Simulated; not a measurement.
# La3Rh3As3, r2SCAN: a self-consistent calculation at fixed positions

Program: an electronic-structure code (development build), plane waves with its own PAW datasets. The cell is a known structure type with other elements put in, then strained and with its atoms displaced. It was generated, and needn't be a real material.

## Input

Lengths are in Å, energies in eV and positions fractional. Keys for the starting density, mixing and convergence are left out.

```yaml
crystal:
  lattice:
    - [7.383978, -0.282477, 0.057859]
    - [-3.936621, 6.31574, 0.027753]
    - [0.033151, 0.037501, 4.05897]
  atoms:
    - { symbol: La, position: [0.584873, 0.995268, 0.582607] }
    - { symbol: La, position: [0.366382, 0.48675, 0.442147] }
    - { symbol: La, position: [0.957349, 0.55574, 0.50047] }
    - { symbol: Rh, position: [0.237709, 0.033206, 0.048266] }
    - { symbol: Rh, position: [0.731723, 0.735855, 0.954211] }
    - { symbol: Rh, position: [0.00752, 0.283113, 0.983693] }
    - { symbol: As, position: [0.038942, 0.03419, 0.476509] }
    - { symbol: As, position: [0.312696, 0.649149, 0.938586] }
    - { symbol: As, position: [0.624586, 0.302713, 0.956314] }
kpoints:
  mp_grid: { grid: [3, 3, 5], shift: [0.5, 0.5, 0.0] }
magnetization:
  spin_polarized: false
scf:
  occupations: { method: fermi_dirac }
  lower_state_search: "off"
hamiltonian:
  pseudopotentials: { kind: paw }
  xc: r2scan
basis:
  ecutwfc: 500
```

## Result

- Free energy: -52638.1250 eV per cell, -5848.6806 eV per atom (its zero depends on the PAW datasets)
- Energy extrapolated to zero smearing: -52638.0390 eV per cell
- Valence electrons: 129
- k-points at the start of the run: 23
- Spin: not polarised

Electrons near each atom are the smooth valence density's integral over a sphere (radii in Å: La 1.40, Rh 1.40, As 1.40). The spheres may overlap, only waves up to 11 Å⁻¹ are summed, and the values aren't ionic charges.

| Atom | Electrons |
|---|---|
| La 1 | 8.44 |
| La 2 | 8.65 |
| La 3 | 8.34 |
| Rh 4 | 16.35 |
| Rh 5 | 16.13 |
| Rh 6 | 16.39 |
| As 7 | 14.29 |
| As 8 | 14.89 |
| As 9 | 14.43 |

Long-wave Fourier components of the smooth valence density, as its integral over the cell times exp(-iG·r), in electrons:

| h k l | d, Å | Re | Im |
|---|---|---|---|
| 1 -1 0 | 6.551 | 9.80 | 5.38 |
| 0 1 0 | 6.160 | 3.21 | -5.21 |
| 1 0 0 | 6.116 | 8.10 | -6.77 |
| 0 0 1 | 4.058 | 31.9 | 8.05 |
| 1 -2 0 | 3.712 | 21.7 | -24.3 |
| 2 -1 0 | 3.683 | 17.4 | 8.18 |
| 1 1 0 | 3.474 | 7.73 | -16.5 |
| 1 -1 1 | 3.457 | -9.46 | -8.34 |
| 1 -1 -1 | 3.442 | 2.05 | 4.29 |
| 0 1 1 | 3.419 | -11.4 | -8.31 |
| 1 0 1 | 3.419 | -16.6 | -5.52 |
| 0 1 -1 | 3.359 | -3.51 | 1.47 |
| 1 0 -1 | 3.345 | -0.41 | 5.65 |
| 2 -2 0 | 3.276 | -6.38 | -6.13 |

This state isn't known to be the ground state.
